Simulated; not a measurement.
# Mn2O4, PBE +U: a self-consistent calculation at fixed positions

Program: an electronic-structure code (development build), plane waves with its own PAW datasets. The cell is a known structure type with other elements put in, at an estimated volume. It was generated, and needn't be a real material.

## Input

Lengths are in Å, energies in eV and positions fractional. Keys for the starting density, mixing and convergence are left out.

```yaml
crystal:
  lattice:
    - [4.50742403, 0.0, 0.0]
    - [0.0, 4.50742403, 0.0]
    - [0.0, 0.0, 2.96296275]
  atoms:
    - { symbol: Mn, position: [0.0, 0.0, 0.0], spin: 4.5 }
    - { symbol: Mn, position: [0.5, 0.5, 0.5], spin: -4.5 }
    - { symbol: O, position: [0.304, 0.304, 0.0] }
    - { symbol: O, position: [0.696, 0.696, 0.0] }
    - { symbol: O, position: [0.804, 0.196, 0.5] }
    - { symbol: O, position: [0.196, 0.804, 0.5] }
kpoints:
  mp_grid: { grid: [4, 4, 6], shift: [0.0, 0.0, 0.0] }
magnetization:
  spin_polarized: true
scf:
  occupations: { method: fermi_dirac, width: 0.0701 }
hamiltonian:
  pseudopotentials: { kind: paw }
  xc: pbe
  hubbard:
    sites: [{ species: Mn, l: d, u_eff: 1.55 }]
    projectors: all-electron-ortho-atomic
basis:
  ecutwfc: 420
```

## Result

- Free energy: -10065.2604 eV per cell, -1677.5434 eV per atom (its zero depends on the PAW datasets)
- Energy extrapolated to zero smearing: -10065.2574 eV per cell
- Valence electrons: 54
- k-points at the start of the run: 28
- Spin: collinear
- Total spin moment of the cell: about 0.0 μB

Electrons near each atom are the smooth valence density's integral over a sphere (radii in Å: Mn 1.40, O 0.95). The spheres may overlap, only waves up to 11 Å⁻¹ are summed, and the values aren't ionic charges. The spin moments are the program's own, from other spheres that don't overlap.

| Atom | Electrons | Spin moment, μB |
|---|---|---|
| Mn 1 | 15.35 | 2.50 |
| Mn 2 | 15.35 | -2.50 |
| O 3 | 5.67 | -0.02 |
| O 4 | 5.67 | -0.02 |
| O 5 | 5.67 | 0.02 |
| O 6 | 5.67 | 0.02 |

Long-wave Fourier components of the smooth valence density, as its integral over the cell times exp(-iG·r), in electrons:

| h k l | d, Å | Re | Im |
|---|---|---|---|
| 1 1 0 | 3.187 | 22.9 | 0.00 |
| 1 -1 0 | 3.187 | 22.9 | 0.00 |
| 0 1 1 | 2.476 | 12.8 | 0.00 |
| 0 1 -1 | 2.476 | 12.8 | 0.00 |
| 1 0 1 | 2.476 | 12.8 | 0.00 |
| 1 0 -1 | 2.476 | 12.8 | 0.00 |
| 0 2 0 | 2.254 | 5.87 | 0.00 |
| 2 0 0 | 2.254 | 5.87 | 0.00 |
| 1 1 1 | 2.170 | -11.9 | 0.00 |
| 1 1 -1 | 2.170 | -11.9 | 0.00 |
| 1 -1 1 | 2.170 | 11.9 | 0.00 |
| 1 -1 -1 | 2.170 | 11.9 | 0.00 |
| 1 2 0 | 2.016 | 7.21 | 0.00 |
| 1 -2 0 | 2.016 | -7.21 | 0.00 |

This state isn't known to be the ground state.
